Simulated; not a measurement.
# Pt2Pb, PBE: a self-consistent calculation at fixed positions

Program: an electronic-structure code (development build), plane waves with its own PAW datasets. The cell is a known structure type with other elements put in, then strained and with its atoms displaced. It was generated, and needn't be a real material.

## Input

Lengths are in Å, energies in eV and positions fractional. Keys for the starting density, mixing and convergence are left out.

```yaml
crystal:
  lattice:
    - [-0.050594, 0.103088, 4.520793]
    - [2.990585, 0.030462, -0.035524]
    - [1.566288, 4.552935, -2.169573]
  atoms:
    - { symbol: Pt, position: [0.384915, 0.619071, 0.726462] }
    - { symbol: Pt, position: [0.599082, 0.450532, 0.240145] }
    - { symbol: Pb, position: [0.942387, 0.111526, 0.901909] }
kpoints:
  mp_grid: { grid: [4, 6, 4], shift: [0.0, 0.0, 0.5] }
magnetization:
  spin_polarized: false
scf:
  occupations: { method: fermi_dirac }
  lower_state_search: "off"
hamiltonian:
  pseudopotentials: { kind: paw }
  xc: pbe
basis:
  ecutwfc: 420
```

## Result

- Free energy: -36950.5975 eV per cell, -12316.8658 eV per atom (its zero depends on the PAW datasets)
- Energy extrapolated to zero smearing: -36950.5536 eV per cell
- Valence electrons: 50
- k-points at the start of the run: 48
- Spin: not polarised

Electrons near each atom are the smooth valence density's integral over a sphere (radii in Å: Pt 1.40, Pb 1.40). The spheres may overlap, only waves up to 11 Å⁻¹ are summed, and the values aren't ionic charges.

| Atom | Electrons |
|---|---|
| Pt 1 | 17.08 |
| Pt 2 | 16.93 |
| Pb 3 | 12.15 |

Long-wave Fourier components of the smooth valence density, as its integral over the cell times exp(-iG·r), in electrons:

| h k l | d, Å | Re | Im |
|---|---|---|---|
| 0 0 1 | 4.585 | 7.21 | 5.80 |
| 1 0 0 | 4.129 | -12.3 | 2.37 |
| 1 0 -1 | 3.978 | -6.59 | -1.52 |
| 0 1 1 | 2.860 | -2.60 | 0.51 |
| 0 1 0 | 2.825 | -11.9 | -0.69 |
| 1 0 1 | 2.588 | 15.5 | 7.04 |
| 1 -1 -1 | 2.521 | 21.7 | 5.28 |
| 1 0 -2 | 2.478 | 18.3 | -6.88 |
| 1 1 0 | 2.466 | 22.6 | -4.87 |
| 0 0 2 | 2.292 | -13.8 | 1.79 |
| 2 0 -1 | 2.258 | 20.0 | 0.47 |
| 1 -1 0 | 2.217 | 7.82 | 5.90 |
| 1 1 1 | 2.212 | 2.18 | 1.57 |
| 1 -1 -2 | 2.201 | -1.53 | -1.25 |

This state isn't known to be the ground state.
